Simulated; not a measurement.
# Cs2CrF6Na, r2SCAN +U: a self-consistent calculation at fixed positions

Program: an electronic-structure code (development build), plane waves with its own PAW datasets. The cell is a known structure type with other elements put in, at an estimated volume. It was generated, and needn't be a real material.

## Input

Lengths are in Å, energies in eV and positions fractional. Keys for the starting density, mixing and convergence are left out.

```yaml
crystal:
  lattice:
    - [0.0, 4.351046, 4.351046]
    - [4.351046, 0.0, 4.351046]
    - [4.351046, 4.351046, 0.0]
  atoms:
    - { symbol: Cs, position: [0.25, 0.25, 0.25], spin: 0.0 }
    - { symbol: Cs, position: [0.75, 0.75, 0.75], spin: 0.0 }
    - { symbol: Cr, position: [0.0, 0.0, 0.0], spin: 3.0 }
    - { symbol: F, position: [0.7769, 0.2231, 0.2231], spin: 0.0 }
    - { symbol: F, position: [0.2231, 0.7769, 0.2231], spin: 0.0 }
    - { symbol: F, position: [0.2231, 0.7769, 0.7769], spin: 0.0 }
    - { symbol: F, position: [0.7769, 0.2231, 0.7769], spin: 0.0 }
    - { symbol: F, position: [0.2231, 0.2231, 0.7769], spin: 0.0 }
    - { symbol: F, position: [0.7769, 0.7769, 0.2231], spin: 0.0 }
    - { symbol: Na, position: [0.5, 0.5, 0.5], spin: 0.0 }
kpoints:
  mp_grid: { grid: [4, 4, 4], shift: [0.0, 0.0, 0.0] }
magnetization:
  spin_polarized: true
scf:
  occupations: { method: gaussian, width: 0.0579 }
hamiltonian:
  pseudopotentials: { kind: paw }
  xc: r2scan
  hubbard:
    projectors: all-electron-ortho-atomic
    sites: [{ species: Cr, l: d, u_eff: 5.89 }]
    double_counting: amf
basis:
  ecutwfc: 500
```

## Result

- Free energy: -21118.5564 eV per cell, -2111.8556 eV per atom (its zero depends on the PAW datasets)
- Energy extrapolated to zero smearing: -21118.5564 eV per cell
- Valence electrons: 83
- k-points at the start of the run: 36 (the crystal's symmetry wasn't imposed)
- Spin: collinear
- Total spin moment of the cell: about 1.0 μB

Electrons near each atom are the smooth valence density's integral over a sphere (radii in Å: Cs 1.40, Cr 1.40, F 0.96, Na 1.40). The spheres may overlap, only waves up to 11 Å⁻¹ are summed, and the values aren't ionic charges. The spin moments are the program's own, from other spheres that don't overlap.

| Atom | Electrons | Spin moment, μB |
|---|---|---|
| Cs 1 | 6.71 | 0.00 |
| Cs 2 | 6.71 | 0.00 |
| Cr 3 | 13.95 | 0.74 |
| F 4 | 6.75 | 0.05 |
| F 5 | 6.76 | 0.01 |
| F 6 | 6.75 | 0.05 |
| F 7 | 6.76 | 0.01 |
| F 8 | 6.76 | 0.01 |
| F 9 | 6.76 | 0.01 |
| Na 10 | 8.25 | 0.00 |

Eigenvalues of the Hubbard occupation matrices (spin up; spin down):

- Cr 3 3d: 0.07 0.18 0.21 0.98 0.98; 0.09 0.09 0.20 0.24 0.98

Long-wave Fourier components of the smooth valence density, as the integral over the cell of the density times exp(-iG·r), in electrons:

| h k l | d, Å | Re | Im |
|---|---|---|---|
| 0 0 1 | 5.024 | 10.4 | 0.00 |
| 0 1 0 | 5.024 | 10.4 | 0.00 |
| 1 0 0 | 5.024 | 10.4 | 0.00 |
| 1 1 1 | 5.024 | 10.4 | 0.00 |
| 0 1 1 | 4.351 | 21.6 | 0.00 |
| 1 0 1 | 4.351 | 21.6 | 0.00 |
| 1 1 0 | 4.351 | 21.6 | 0.00 |
| 0 1 -1 | 3.077 | 12.3 | 0.00 |
| 1 0 -1 | 3.077 | 12.3 | 0.00 |
| 1 1 2 | 3.077 | 12.3 | 0.00 |
| 1 -1 0 | 3.077 | 12.3 | 0.00 |
| 1 2 1 | 3.077 | 12.3 | 0.00 |
| 2 1 1 | 3.077 | 12.3 | 0.00 |
| 0 1 2 | 2.624 | 0.54 | 0.00 |

This state isn't known to be the ground state.
